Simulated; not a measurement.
# F6NiTi, r2SCAN +U: a self-consistent calculation at fixed positions

Program: an electronic-structure code (development build), plane waves with its own PAW datasets. The cell is a known structure type with other elements put in, at an estimated volume. It was generated, and needn't be a real material.

## Input

Lengths are in Å, energies in eV and positions fractional. Keys for the starting density, mixing and convergence are left out.

```yaml
crystal:
  lattice:
    - [2.417203, 4.186718, 0.0]
    - [-2.417203, 4.186718, 0.0]
    - [-2.417203, 1.39557, 4.341231]
  atoms:
    - { symbol: F, position: [0.421, 0.56, 0.249] }
    - { symbol: F, position: [0.019, 0.172, 0.249] }
    - { symbol: F, position: [0.809, 0.77, 0.249] }
    - { symbol: F, position: [0.579, 0.44, 0.751] }
    - { symbol: F, position: [0.981, 0.828, 0.751] }
    - { symbol: F, position: [0.191, 0.23, 0.751] }
    - { symbol: Ni, position: [0.5, 0.0, 0.5] }
    - { symbol: Ti, position: [0.0, 0.0, 0.0] }
kpoints:
  mp_grid: { grid: [5, 5, 4], shift: [0.0, 0.5, 0.0] }
magnetization:
  spin_polarized: true
scf:
  occupations: { method: gaussian, width: 0.0111 }
hamiltonian:
  pseudopotentials: { kind: paw }
  xc: r2scan
  hubbard:
    projectors: all-electron-ortho-atomic
    sites:
      - { species: Ni, l: d, u_eff: 3.49 }
      - { species: Ti, l: d, u_eff: 6.14 }
    double_counting: amf
basis:
  ecutwfc: 500
```

## Result

- Free energy: -13216.1066 eV per cell, -1652.0133 eV per atom (its zero depends on the PAW datasets)
- Energy extrapolated to zero smearing: -13216.1066 eV per cell
- Valence electrons: 72
- k-points at the start of the run: 51
- Spin: collinear
- Total spin moment of the cell: about 2.0 μB

Electrons near each atom are the smooth valence density's integral over a sphere (radii in Å: F 0.96, Ni 1.38, Ti 1.40). The spheres may overlap, only waves up to 11 Å⁻¹ are summed, and the values aren't ionic charges. The spin moments are the program's own, from other spheres that don't overlap.

| Atom | Electrons | Spin moment, μB |
|---|---|---|
| F 1 | 6.76 | 0.02 |
| F 2 | 6.76 | 0.02 |
| F 3 | 6.76 | 0.02 |
| F 4 | 6.76 | 0.02 |
| F 5 | 6.76 | 0.02 |
| F 6 | 6.76 | 0.02 |
| Ni 7 | 16.63 | 1.84 |
| Ti 8 | 12.65 | 0.00 |

Long-wave Fourier components of the smooth valence density, as its integral over the cell times exp(-iG·r), in electrons:

| h k l | d, Å | Re | Im |
|---|---|---|---|
| 0 0 1 | 4.341 | -6.06 | 0.00 |
| 0 1 1 | 3.986 | -0.44 | 0.00 |
| 1 1 0 | 3.986 | -0.44 | 0.00 |
| 1 0 0 | 3.986 | -0.44 | 0.00 |
| 0 1 0 | 3.522 | 18.1 | 0.00 |
| 1 1 1 | 3.522 | 18.1 | 0.00 |
| 1 0 -1 | 3.522 | 18.1 | 0.00 |
| 1 1 -1 | 2.570 | 21.9 | 0.00 |
| 0 1 2 | 2.570 | 21.9 | 0.00 |
| 1 0 1 | 2.570 | 21.9 | 0.00 |
| 1 2 1 | 2.417 | 5.14 | 0.00 |
| 1 -1 -1 | 2.417 | 5.14 | 0.00 |
| 2 1 0 | 2.417 | 5.14 | 0.00 |
| 0 1 -1 | 2.212 | -10.3 | 0.00 |

This state isn't known to be the ground state.
